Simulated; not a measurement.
# K2H8Al2, r2SCAN: a self-consistent calculation at fixed positions

Program: an electronic-structure code (development build), plane waves with its own PAW datasets. The cell matches entry 1533793 of the Crystallography Open Database, at 0.972 times its volume per atom.

## Input

Lengths are in Å, energies in eV and positions fractional. Keys for the starting density, mixing and convergence are left out.

```yaml
crystal:
  lattice:
    - [0.0, 5.390867, 0.0]
    - [5.390867, 0.0, 0.0]
    - [2.695433, 2.695433, -6.271018]
  atoms:
    - { symbol: K, position: [0.375, 0.125, 0.75] }
    - { symbol: K, position: [0.625, 0.875, 0.25] }
    - { symbol: H, position: [0.8952, 0.7999, 0.9182] }
    - { symbol: H, position: [0.2999, 0.1866, 0.4182] }
    - { symbol: H, position: [0.6866, 0.2819, 0.9182] }
    - { symbol: H, position: [0.7819, 0.3952, 0.4182] }
    - { symbol: H, position: [0.1048, 0.2001, 0.0818] }
    - { symbol: H, position: [0.7001, 0.8134, 0.5818] }
    - { symbol: H, position: [0.3134, 0.7181, 0.0818] }
    - { symbol: H, position: [0.2181, 0.6048, 0.5818] }
    - { symbol: Al, position: [0.875, 0.625, 0.75] }
    - { symbol: Al, position: [0.125, 0.375, 0.25] }
kpoints:
  mp_grid: { grid: [4, 4, 3], shift: [0.0, 0.0, 0.0] }
magnetization:
  spin_polarized: false
scf:
  occupations: { method: fermi_dirac }
  lower_state_search: "off"
hamiltonian:
  pseudopotentials: { kind: paw }
  xc: r2scan
basis:
  ecutwfc: 500
```

## Result

- Free energy: -4294.8240 eV per cell, -357.9020 eV per atom (its zero depends on the PAW datasets)
- Energy extrapolated to zero smearing: -4294.8240 eV per cell
- Valence electrons: 32
- k-points at the start of the run: 26
- Spin: not polarised

Electrons near each atom are the smooth valence density's integral over a sphere (radii in Å: K 1.40, H 0.66, Al 1.40). The spheres may overlap, only waves up to 11 Å⁻¹ are summed, and the values aren't ionic charges.

| Atom | Electrons |
|---|---|
| K 1 | 7.85 |
| K 2 | 7.85 |
| H 3 | 0.64 |
| H 4 | 0.64 |
| H 5 | 0.64 |
| H 6 | 0.64 |
| H 7 | 0.64 |
| H 8 | 0.64 |
| H 9 | 0.64 |
| H 10 | 0.64 |
| Al 11 | 1.91 |
| Al 12 | 1.91 |

Long-wave Fourier components of the smooth valence density, as the integral over the cell of the density times exp(-iG·r), in electrons:

| h k l | d, Å | Re | Im |
|---|---|---|---|
| 0 1 0 | 4.953 | 7.07 | 0.00 |
| 0 1 1 | 4.953 | 7.07 | 0.00 |
| 1 0 0 | 4.953 | -7.07 | 0.00 |
| 1 0 1 | 4.953 | 7.07 | 0.00 |
| 0 1 2 | 3.304 | -4.93 | 0.00 |
| 0 1 -1 | 3.304 | -4.93 | 0.00 |
| 1 0 2 | 3.304 | 4.93 | 0.00 |
| 1 0 -1 | 3.304 | -4.93 | 0.00 |
| 1 1 0 | 3.257 | -11.8 | 0.00 |
| 1 1 2 | 3.257 | 11.8 | 0.00 |
| 1 -1 1 | 3.257 | 11.8 | 0.00 |
| 1 -1 -1 | 3.257 | -11.8 | 0.00 |
| 0 0 2 | 3.135 | -8.41 | 0.00 |
| 0 2 1 | 2.695 | 7.51 | 0.00 |

This state isn't known to be the ground state.
